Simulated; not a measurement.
# InZr3, PBEsol: a self-consistent calculation at fixed positions

Program: an electronic-structure code (development build), plane waves with its own PAW datasets. The cell is a known structure type with other elements put in, at an estimated volume, with no exact symmetry. It was generated, and needn't be a real material.

## Input

Lengths are in Å, energies in eV and positions fractional. Keys for the starting density, mixing and convergence are left out.

```yaml
crystal:
  lattice:
    - [4.25549635, -0.02006389, 0.09143335]
    - [-0.02006389, 4.51816289, 0.04532182]
    - [0.09143335, 0.04532182, 4.42505654]
  atoms:
    - { symbol: In, position: [0.968474, 0.95362, 0.031647] }
    - { symbol: Zr, position: [0.011625, 0.529725, 0.535933] }
    - { symbol: Zr, position: [0.462221, 0.004279, 0.518743] }
    - { symbol: Zr, position: [0.516507, 0.508955, 0.018783] }
kpoints:
  mp_grid: { grid: [4, 4, 4], shift: [0.5, 0.0, 0.0] }
magnetization:
  spin_polarized: false
scf:
  occupations: { method: cold, width: 0.1051 }
  lower_state_search: "off"
hamiltonian:
  pseudopotentials: { kind: paw }
  xc: pbesol
basis:
  ecutwfc: 420
```

## Result

- Free energy: -17911.8524 eV per cell, -4477.9631 eV per atom (its zero depends on the PAW datasets)
- Energy extrapolated to zero smearing: -17911.8526 eV per cell
- Valence electrons: 49
- k-points at the start of the run: 32
- Spin: not polarised

Electrons near each atom are the smooth valence density's integral over a sphere (radii in Å: In 1.40, Zr 1.40). The spheres may overlap, only waves up to 11 Å⁻¹ are summed, and the values aren't ionic charges.

| Atom | Electrons |
|---|---|
| In 1 | 11.79 |
| Zr 2 | 10.20 |
| Zr 3 | 10.15 |
| Zr 4 | 10.18 |

Long-wave Fourier components of the smooth valence density, as its integral over the cell times exp(-iG·r), in electrons:

| h k l | d, Å | Re | Im |
|---|---|---|---|
| 0 1 0 | 4.517 | 1.16 | 4.78 |
| 0 0 1 | 4.421 | 1.45 | -0.06 |
| 1 0 0 | 4.253 | 1.51 | 0.22 |
| 0 1 1 | 3.193 | 1.27 | 0.18 |
| 1 0 1 | 3.132 | 2.09 | 3.94 |
| 0 1 -1 | 3.128 | 0.81 | 3.00 |
| 1 -1 0 | 3.112 | 1.92 | -3.31 |
| 1 1 0 | 3.081 | 1.05 | 2.97 |
| 1 0 -1 | 3.002 | 0.81 | 4.01 |
| 1 1 1 | 2.583 | 20.0 | -1.29 |
| 1 -1 1 | 2.565 | 20.5 | -2.49 |
| 1 -1 -1 | 2.525 | 19.8 | 4.31 |
| 1 1 -1 | 2.477 | 18.1 | 5.05 |
| 0 2 0 | 2.259 | 16.2 | 0.93 |

This state isn't known to be the ground state.
